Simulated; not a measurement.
# InSe, r2SCAN: a self-consistent calculation at fixed positions

Program: an electronic-structure code (development build), plane waves with its own PAW datasets. The cell is a known structure type with other elements put in, at an estimated volume, with no exact symmetry. It was generated, and needn't be a real material.

## Input

Lengths are in Å, energies in eV and positions fractional. Keys for the starting density, mixing and convergence are left out.

```yaml
crystal:
  lattice:
    - [-0.00672383, 3.02948199, 2.99504084]
    - [3.00528839, 0.00033359, 2.98798342]
    - [3.00456627, 3.02170245, 0.00105572]
  atoms:
    - { symbol: In, position: [0.983656, 0.012986, 0.983208] }
    - { symbol: Se, position: [0.495087, 0.523345, 0.485969] }
kpoints:
  mp_grid: { grid: [5, 5, 5], shift: [0.0, 0.5, 0.0] }
magnetization:
  spin_polarized: false
scf:
  occupations: { method: fermi_dirac }
  lower_state_search: "off"
hamiltonian:
  pseudopotentials: { kind: paw }
  xc: r2scan
basis:
  ecutwfc: 500
```

## Result

- Free energy: -11091.0164 eV per cell, -5545.5082 eV per atom (its zero depends on the PAW datasets)
- Energy extrapolated to zero smearing: -11091.0046 eV per cell
- Valence electrons: 29
- k-points at the start of the run: 63
- Spin: not polarised

Electrons near each atom are the smooth valence density's integral over a sphere (radii in Å: In 1.40, Se 1.40). The spheres may overlap, only waves up to 11 Å⁻¹ are summed, and the values aren't ionic charges.

| Atom | Electrons |
|---|---|
| In 1 | 11.24 |
| Se 2 | 14.96 |

Long-wave Fourier components of the smooth valence density, as its integral over the cell times exp(-iG·r), in electrons:

| h k l | d, Å | Re | Im |
|---|---|---|---|
| 1 0 0 | 3.482 | -3.50 | 0.50 |
| 1 1 1 | 3.471 | -3.52 | 1.39 |
| 0 1 0 | 3.471 | -3.35 | 1.05 |
| 0 0 1 | 3.470 | -3.46 | -0.16 |
| 1 0 1 | 3.025 | 18.3 | 2.86 |
| 0 1 1 | 3.008 | 18.4 | -0.46 |
| 1 1 0 | 2.991 | 18.3 | -1.11 |
| 1 -1 0 | 2.136 | 13.3 | 2.42 |
| 1 1 2 | 2.131 | 13.3 | 1.70 |
| 2 1 1 | 2.130 | 13.3 | 1.21 |
| 0 1 -1 | 2.124 | 13.1 | -2.88 |
| 1 0 -1 | 2.123 | 13.4 | -0.48 |
| 1 2 1 | 2.119 | 13.2 | -1.18 |
| 2 0 1 | 1.824 | -2.97 | 0.23 |

This state isn't known to be the ground state.
